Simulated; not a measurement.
# Bi2K6, r2SCAN: a self-consistent calculation at fixed positions

Program: an electronic-structure code (development build), plane waves with its own PAW datasets. The cell is strained, with displaced atoms. It was generated, and needn't be a real material.

## Input

Lengths are in Å, energies in eV and positions fractional. Keys for the starting density, mixing and convergence are left out.

```yaml
crystal:
  lattice:
    - [3.248519, 5.513349, 0.0666]
    - [-3.080902, 5.416575, -0.00607]
    - [0.128602, 0.061845, 11.311238]
  atoms:
    - { symbol: Bi, position: [0.325585, 0.348023, 0.241217] }
    - { symbol: Bi, position: [0.659497, 0.664359, 0.74909] }
    - { symbol: K, position: [0.012429, 0.998545, 0.259132] }
    - { symbol: K, position: [0.021814, 0.985211, 0.7537] }
    - { symbol: K, position: [0.340559, 0.318812, 0.587256] }
    - { symbol: K, position: [0.67943, 0.660881, 0.083436] }
    - { symbol: K, position: [0.327313, 0.314089, 0.910261] }
    - { symbol: K, position: [0.673411, 0.665313, 0.414142] }
kpoints:
  mp_grid: { grid: [3, 4, 2], shift: [0.5, 0.0, 0.0] }
magnetization:
  spin_polarized: false
scf:
  occupations: { method: fermi_dirac }
  lower_state_search: "off"
hamiltonian:
  pseudopotentials: { kind: paw }
  xc: r2scan
basis:
  ecutwfc: 500
```

## Result

- Free energy: -34080.9495 eV per cell, -4260.1187 eV per atom (its zero depends on the PAW datasets)
- Energy extrapolated to zero smearing: -34080.9458 eV per cell
- Valence electrons: 84
- k-points at the start of the run: 14
- Spin: not polarised

Electrons near each atom are the smooth valence density's integral over a sphere (radii in Å: Bi 1.40, K 1.40). The spheres may overlap, only waves up to 11 Å⁻¹ are summed, and the values aren't ionic charges.

| Atom | Electrons |
|---|---|
| Bi 1 | 12.86 |
| Bi 2 | 12.87 |
| K 3 | 7.83 |
| K 4 | 7.83 |
| K 5 | 7.81 |
| K 6 | 7.81 |
| K 7 | 7.81 |
| K 8 | 7.81 |

Long-wave Fourier components of the smooth valence density, as the integral over the cell of the density times exp(-iG·r), in electrons:

| h k l | d, Å | Re | Im |
|---|---|---|---|
| 0 0 1 | 11.309 | 0.43 | 0.38 |
| 0 0 2 | 5.654 | -26.3 | -0.17 |
| 1 0 0 | 5.548 | -11.9 | -1.67 |
| 1 1 0 | 5.463 | -13.1 | -1.42 |
| 0 1 0 | 5.404 | -12.5 | 0.41 |
| 1 0 1 | 5.031 | -7.59 | -2.23 |
| 1 1 1 | 4.939 | 8.07 | -0.14 |
| 1 0 -1 | 4.932 | 7.72 | 0.87 |
| 0 1 -1 | 4.903 | 7.21 | -2.04 |
| 1 1 -1 | 4.899 | -10.2 | 0.56 |
| 0 1 1 | 4.849 | -8.24 | 0.78 |
| 1 0 2 | 4.011 | -8.04 | 4.09 |
| 1 1 2 | 3.950 | -8.08 | 1.18 |
| 0 1 -2 | 3.934 | -5.71 | -2.85 |

This state isn't known to be the ground state.
